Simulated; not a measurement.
# O4Ag2Ti2, r2SCAN: a self-consistent calculation at fixed positions

Program: an electronic-structure code (development build), plane waves with its own PAW datasets. The cell is a known structure type with other elements put in, at an estimated volume. It was generated, and needn't be a real material.

## Input

Lengths are in Å, energies in eV and positions fractional. Keys for the starting density, mixing and convergence are left out.

```yaml
crystal:
  lattice:
    - [0.0, 2.88138088, 0.0]
    - [3.11629789, -1.44069044, 0.0]
    - [3.72078539, 0.0, -11.46023963]
  atoms:
    - { symbol: O, position: [0.1457, 0.2914, 0.1505] }
    - { symbol: O, position: [0.1457, 0.2914, 0.6505] }
    - { symbol: O, position: [0.8543, 0.7086, 0.3495] }
    - { symbol: O, position: [0.8543, 0.7086, 0.8495] }
    - { symbol: Ag, position: [0.0, 0.0, 0.0] }
    - { symbol: Ag, position: [0.0, 0.0, 0.5] }
    - { symbol: Ti, position: [0.5, 0.0, 0.25], spin: 1.0 }
    - { symbol: Ti, position: [0.5, 0.0, 0.75], spin: -1.0 }
kpoints:
  mp_grid: { grid: [7, 6, 2], shift: [0.5, 0.5, 0.5] }
magnetization:
  spin_polarized: true
scf:
  occupations: { method: fermi_dirac, width: 0.0659 }
hamiltonian:
  pseudopotentials: { kind: paw }
  xc: r2scan
basis:
  ecutwfc: 500
```

## Result

- Free energy: -22494.3786 eV per cell, -2811.7973 eV per atom (its zero depends on the PAW datasets)
- Energy extrapolated to zero smearing: -22494.3624 eV per cell
- Valence electrons: 86
- k-points at the start of the run: 42
- Spin: collinear
- Total spin moment of the cell: about 0.0 μB

Electrons near each atom are the smooth valence density's integral over a sphere (radii in Å: O 0.95, Ag 1.40, Ti 1.40). The spheres may overlap, only waves up to 11 Å⁻¹ are summed, and the values aren't ionic charges. The spin moments are the program's own, from other spheres that don't overlap.

| Atom | Electrons | Spin moment, μB |
|---|---|---|
| O 1 | 5.75 | -0.01 |
| O 2 | 5.75 | 0.01 |
| O 3 | 5.75 | -0.01 |
| O 4 | 5.75 | 0.01 |
| Ag 5 | 17.96 | 0.00 |
| Ag 6 | 17.96 | 0.00 |
| Ti 7 | 11.79 | 0.31 |
| Ti 8 | 11.79 | -0.31 |

Long-wave Fourier components of the smooth valence density, as its integral over the cell times exp(-iG·r), in electrons:

| h k l | d, Å | Re | Im |
|---|---|---|---|
| 0 0 2 | 5.730 | 6.38 | 0.00 |
| 0 1 2 | 3.044 | -4.24 | 0.00 |
| 0 1 0 | 2.964 | 34.8 | 0.00 |
| 0 0 4 | 2.865 | 24.4 | 0.00 |
| 1 0 0 | 2.591 | 19.6 | 0.00 |
| 1 -1 0 | 2.591 | 19.6 | 0.00 |
| 1 0 2 | 2.491 | 19.3 | 0.00 |
| 1 -1 -2 | 2.491 | 19.3 | 0.00 |
| 0 1 4 | 2.478 | 46.4 | 0.00 |
| 0 1 -2 | 2.353 | 23.6 | 0.00 |
| 1 0 -2 | 2.250 | 38.4 | 0.00 |
| 1 -1 2 | 2.250 | 38.4 | 0.00 |
| 1 0 4 | 2.066 | 7.54 | 0.00 |
| 1 -1 -4 | 2.066 | 7.54 | 0.00 |

This state isn't known to be the ground state.
